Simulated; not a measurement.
# Ba2S16H12, a composed functional: a self-consistent calculation at fixed positions

Program: an electronic-structure code (development build), plane waves with its own PAW datasets. The cell is a crystal's, with a point defect. It was generated, and needn't be a real material.

## Input

Lengths are in Å, energies in eV and positions fractional. Keys for the starting density, mixing and convergence are left out.

```yaml
crystal:
  lattice:
    - [12.377483, -0.031659, -0.01785]
    - [0.139488, 6.160087, 0.004754]
    - [0.146005, 0.155391, 6.14772]
  atoms:
    - { symbol: Ba, position: [0.987809, 0.021201, 0.997662] }
    - { symbol: S, position: [0.495522, 0.999917, 0.035855] }
    - { symbol: H, position: [0.1315, 0.573939, 0.426187] }
    - { symbol: H, position: [0.613561, 0.567008, 0.428058] }
    - { symbol: H, position: [0.206154, 0.244713, 0.572408] }
    - { symbol: H, position: [0.683719, 0.234577, 0.561778] }
    - { symbol: H, position: [0.29157, 0.441004, 0.239569] }
    - { symbol: H, position: [0.779247, 0.385026, 0.237589] }
    - { symbol: H, position: [0.371318, 0.436189, 0.592287] }
    - { symbol: H, position: [0.875249, 0.423267, 0.572163] }
    - { symbol: H, position: [0.288957, 0.785417, 0.454329] }
    - { symbol: H, position: [0.782037, 0.774954, 0.417738] }
    - { symbol: H, position: [0.237207, 0.605591, 0.765982] }
    - { symbol: H, position: [0.721123, 0.569238, 0.77544] }
    - { symbol: S, position: [0.053752, 0.408071, 0.758184] }
    - { symbol: S, position: [0.569352, 0.373316, 0.762454] }
    - { symbol: S, position: [0.393745, 0.090689, 0.404471] }
    - { symbol: S, position: [0.871415, 0.104714, 0.395617] }
    - { symbol: S, position: [0.182296, 0.73318, 0.126652] }
    - { symbol: S, position: [0.712479, 0.751342, 0.131527] }
    - { symbol: S, position: [0.430364, 0.606115, 0.221959] }
    - { symbol: S, position: [0.949759, 0.554863, 0.331997] }
    - { symbol: S, position: [0.123011, 0.912469, 0.591929] }
    - { symbol: Ba, position: [0.635089, 0.877066, 0.621321] }
    - { symbol: S, position: [0.315512, 0.263114, 0.850917] }
    - { symbol: S, position: [0.816109, 0.301055, 0.858767] }
    - { symbol: S, position: [0.123321, 0.245822, 0.235931] }
    - { symbol: S, position: [0.615563, 0.256852, 0.230945] }
    - { symbol: S, position: [0.38172, 0.784662, 0.748415] }
    - { symbol: S, position: [0.879739, 0.761054, 0.757115] }
kpoints:
  mp_grid: { grid: [2, 3, 3], shift: [0.0, 0.0, 0.5] }
magnetization:
  spin_polarized: false
scf:
  occupations: { method: methfessel_paxton, width: 0.0247 }
  lower_state_search: "off"
hamiltonian:
  pseudopotentials: { kind: paw }
  xc: { exchange: r2scan, correlation: pbe }
total_charge: -1
basis:
  ecutwfc: 500
```

## Result

- Free energy: -26576.7566 eV per cell, -885.8919 eV per atom (its zero depends on the PAW datasets)
- Energy extrapolated to zero smearing: -26576.7560 eV per cell
- Valence electrons: 129
- k-points at the start of the run: 10
- Spin: not polarised

Electrons near each atom are the smooth valence density's integral over a sphere (radii in Å: Ba 1.40, S 1.32, H 0.66). The spheres may overlap, only waves up to 11 Å⁻¹ are summed, and the values aren't ionic charges.

| Atom | Electrons |
|---|---|
| Ba 1 | 7.60 |
| S 2 | 5.01 |
| H 3 | 0.40 |
| H 4 | 0.50 |
| H 5 | 0.40 |
| H 6 | 0.48 |
| H 7 | 0.42 |
| H 8 | 0.41 |
| H 9 | 0.42 |
| H 10 | 0.46 |
| H 11 | 0.40 |
| H 12 | 0.49 |
| H 13 | 0.40 |
| H 14 | 0.48 |
| S 15 | 4.97 |
| S 16 | 4.98 |
| S 17 | 4.90 |
| S 18 | 5.06 |
| S 19 | 4.99 |
| S 20 | 5.01 |
| S 21 | 4.92 |
| S 22 | 4.96 |
| S 23 | 4.97 |
| Ba 24 | 7.46 |
| S 25 | 4.91 |
| S 26 | 5.09 |
| S 27 | 5.00 |
| S 28 | 4.98 |
| S 29 | 4.99 |
| S 30 | 5.12 |

Long-wave Fourier components of the smooth valence density, as its integral over the cell times exp(-iG·r), in electrons:

| h k l | d, Å | Re | Im |
|---|---|---|---|
| 1 0 0 | 12.372 | 1.91 | 4.04 |
| 2 0 0 | 6.186 | 7.51 | -0.10 |
| 0 1 0 | 6.158 | 7.05 | -0.31 |
| 0 0 1 | 6.148 | 2.06 | 2.54 |
| 1 1 0 | 5.556 | -1.13 | -1.25 |
| 1 0 1 | 5.554 | -0.65 | -1.45 |
| 1 -1 0 | 5.471 | -0.50 | 2.34 |
| 1 0 -1 | 5.458 | 3.28 | -1.10 |
| 0 1 1 | 4.409 | -1.78 | -1.80 |
| 2 0 1 | 4.409 | 0.35 | 0.05 |
| 2 1 0 | 4.408 | 2.93 | -3.76 |
| 2 -1 0 | 4.322 | 4.19 | 3.56 |
| 2 0 -1 | 4.314 | 5.27 | 2.07 |
| 0 1 -1 | 4.295 | 1.16 | -2.36 |

This state isn't known to be the ground state.
